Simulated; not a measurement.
# I, r2SCAN: a self-consistent calculation at fixed positions

Program: an electronic-structure code (development build), plane waves with its own PAW datasets. The system is an isolated atom, molecule or cluster in a periodic box.

## Input

Lengths are in Å, energies in eV and positions fractional. Keys for the starting density, mixing and convergence are left out.

```yaml
crystal:
  lattice:
    - [9.334169, 0.0, 0.0]
    - [0.0, 9.32655, 0.0]
    - [0.0, 0.0, 10.952049]
  atoms:
    - { symbol: I, position: [0.994494, 0.064855, 0.013181] }
kpoints:
  mp_grid: { grid: [1, 1, 1], shift: [0.0, 0.0, 0.0] }
magnetization:
  spin_polarized: false
scf:
  occupations: { method: fermi_dirac }
  lower_state_search: "off"
hamiltonian:
  pseudopotentials: { kind: paw }
  xc: r2scan
basis:
  ecutwfc: 500
```

## Result

- Free energy: -7526.5951 eV per cell, -7526.5951 eV per atom (its zero depends on the PAW datasets)
- Energy extrapolated to zero smearing: -7526.4599 eV per cell
- Valence electrons: 17
- k-points at the start of the run: 1
- Spin: not polarised

Electrons near each atom are the smooth valence density's integral over a sphere (radii in Å: I 1.40). The spheres may overlap, only waves up to 11 Å⁻¹ are summed, and the values aren't ionic charges.

| Atom | Electrons |
|---|---|
| I 1 | 14.88 |

Long-wave Fourier components of the smooth valence density, as its integral over the cell times exp(-iG·r), in electrons:

| h k l | d, Å | Re | Im |
|---|---|---|---|
| 0 0 1 | 10.952 | 16.2 | -1.34 |
| 1 0 0 | 9.334 | 15.9 | 0.55 |
| 0 1 0 | 9.326 | 14.6 | -6.31 |
| 1 0 1 | 7.104 | 15.2 | -0.73 |
| 1 0 -1 | 7.104 | 15.1 | 1.78 |
| 0 1 1 | 7.101 | 13.4 | -7.16 |
| 0 1 -1 | 7.101 | 14.4 | -4.86 |
| 1 1 0 | 6.598 | 13.9 | -5.45 |
| 1 -1 0 | 6.598 | 13.5 | 6.40 |
| 1 1 1 | 5.651 | 12.9 | -6.30 |
| 1 1 -1 | 5.651 | 13.7 | -4.10 |
| 1 -1 1 | 5.651 | 13.4 | 5.04 |
| 1 -1 -1 | 5.651 | 12.4 | 7.18 |
| 0 0 2 | 5.476 | 14.0 | -2.34 |

This state isn't known to be the ground state.
